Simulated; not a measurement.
# Ge2Ag2Y2, PBE: a self-consistent calculation at fixed positions

Program: an electronic-structure code (development build), plane waves with its own PAW datasets. The cell is a known structure type with other elements put in, then strained and with its atoms displaced. It was generated, and needn't be a real material.

## Input

Lengths are in Å, energies in eV and positions fractional. Keys for the starting density, mixing and convergence are left out.

```yaml
crystal:
  lattice:
    - [2.23091, 3.87638, 0.001024]
    - [-2.22701, 3.874128, 0.003835]
    - [-0.004658, 0.004649, 7.418655]
  atoms:
    - { symbol: Ge, position: [0.309711, 0.384582, 0.854803] }
    - { symbol: Ge, position: [0.600118, 0.696272, 0.366729] }
    - { symbol: Ag, position: [0.289207, 0.430029, 0.181593] }
    - { symbol: Ag, position: [0.700078, 0.728199, 0.750735] }
    - { symbol: "Y", position: [0.967282, 0.063819, 0.090104] }
    - { symbol: "Y", position: [0.046294, 0.96561, 0.535521] }
kpoints:
  mp_grid: { grid: [5, 5, 3], shift: [0.0, 0.5, 0.5] }
magnetization:
  spin_polarized: false
scf:
  occupations: { method: fermi_dirac }
  lower_state_search: "off"
hamiltonian:
  pseudopotentials: { kind: paw }
  xc: pbe
basis:
  ecutwfc: 420
```

## Result

- Free energy: -31469.6408 eV per cell, -5244.9401 eV per atom (its zero depends on the PAW datasets)
- Energy extrapolated to zero smearing: -31469.6208 eV per cell
- Valence electrons: 88
- k-points at the start of the run: 38
- Spin: not polarised

Electrons near each atom are the smooth valence density's integral over a sphere (radii in Å: Ge 1.40, Ag 1.40, Y 1.40). The spheres may overlap, only waves up to 11 Å⁻¹ are summed, and the values aren't ionic charges.

| Atom | Electrons |
|---|---|
| Ge 1 | 13.09 |
| Ge 2 | 13.11 |
| Ag 3 | 18.43 |
| Ag 4 | 18.22 |
| Y 5 | 9.05 |
| Y 6 | 9.00 |

Long-wave Fourier components of the smooth valence density, as the integral over the cell of the density times exp(-iG·r), in electrons:

| h k l | d, Å | Re | Im |
|---|---|---|---|
| 0 0 1 | 7.419 | 5.44 | -0.72 |
| 1 1 0 | 3.875 | -9.68 | 5.95 |
| 1 0 0 | 3.866 | -8.09 | -4.57 |
| 0 1 0 | 3.863 | -14.4 | 10.3 |
| 0 0 2 | 3.709 | -19.0 | 1.84 |
| 1 1 1 | 3.437 | 0.32 | 5.35 |
| 1 1 -1 | 3.433 | -4.74 | 30.2 |
| 1 0 -1 | 3.429 | 13.3 | -13.0 |
| 0 1 1 | 3.429 | -16.5 | -12.3 |
| 1 0 1 | 3.428 | -10.7 | -12.7 |
| 0 1 -1 | 3.424 | -1.03 | -20.6 |
| 1 1 2 | 2.681 | 27.0 | -14.3 |
| 1 1 -2 | 2.678 | 10.7 | 5.70 |
| 0 1 2 | 2.678 | 8.45 | -14.8 |

This state isn't known to be the ground state.
